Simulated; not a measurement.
# CuO2Be2Br2, PBE: a self-consistent calculation at fixed positions

Program: an electronic-structure code (development build), plane waves with its own PAW datasets. The cell is a known structure type with other elements put in, at an estimated volume. It was generated, and needn't be a real material.

## Input

Lengths are in Å, energies in eV and positions fractional. Keys for the starting density, mixing and convergence are left out.

```yaml
crystal:
  lattice:
    - [0.0, 3.52485, 0.0]
    - [3.52485, 0.0, 0.0]
    - [1.762425, 1.762425, -7.852001]
  atoms:
    - { symbol: Cu, position: [0.0, 0.0, 0.0] }
    - { symbol: O, position: [0.5, 0.0, 0.0] }
    - { symbol: O, position: [0.0, 0.5, 0.0] }
    - { symbol: Be, position: [0.4097, 0.4097, 0.1806] }
    - { symbol: Be, position: [0.5903, 0.5903, 0.8194] }
    - { symbol: Br, position: [0.1707, 0.1707, 0.6586] }
    - { symbol: Br, position: [0.8293, 0.8293, 0.3414] }
kpoints:
  mp_grid: { grid: [5, 5, 3], shift: [0.5, 0.5, 0.0] }
magnetization:
  spin_polarized: false
scf:
  occupations: { method: fermi_dirac }
  lower_state_search: "off"
hamiltonian:
  pseudopotentials: { kind: paw }
  xc: pbe
basis:
  ecutwfc: 420
```

## Result

- Free energy: -13508.4017 eV per cell, -1929.7717 eV per atom (its zero depends on the PAW datasets)
- Energy extrapolated to zero smearing: -13508.3709 eV per cell
- Valence electrons: 49
- k-points at the start of the run: 24
- Spin: not polarised

Electrons near each atom are the smooth valence density's integral over a sphere (radii in Å: Cu 1.40, O 0.95, Be 1.31, Br 1.40). The spheres may overlap, only waves up to 11 Å⁻¹ are summed, and the values aren't ionic charges.

| Atom | Electrons |
|---|---|
| Cu 1 | 20.79 |
| O 2 | 5.79 |
| O 3 | 5.79 |
| Be 4 | 1.17 |
| Be 5 | 1.17 |
| Br 6 | 6.06 |
| Br 7 | 6.06 |

Long-wave Fourier components of the smooth valence density, as its integral over the cell times exp(-iG·r), in electrons:

| h k l | d, Å | Re | Im |
|---|---|---|---|
| 0 0 1 | 7.852 | 24.3 | 0.00 |
| 0 0 2 | 3.926 | 21.8 | 0.00 |
| 0 1 0 | 3.439 | 17.8 | 0.00 |
| 0 1 1 | 3.439 | 17.8 | 0.00 |
| 1 0 0 | 3.439 | 17.8 | 0.00 |
| 1 0 1 | 3.439 | 17.8 | 0.00 |
| 0 1 2 | 2.924 | 8.90 | 0.00 |
| 0 1 -1 | 2.924 | 8.90 | 0.00 |
| 1 0 2 | 2.924 | 8.90 | 0.00 |
| 1 0 -1 | 2.924 | 8.90 | 0.00 |
| 0 0 3 | 2.617 | 25.3 | 0.00 |
| 1 1 1 | 2.492 | 9.34 | 0.00 |
| 1 -1 0 | 2.492 | 9.34 | 0.00 |
| 1 1 0 | 2.376 | 3.75 | 0.00 |

This state isn't known to be the ground state.
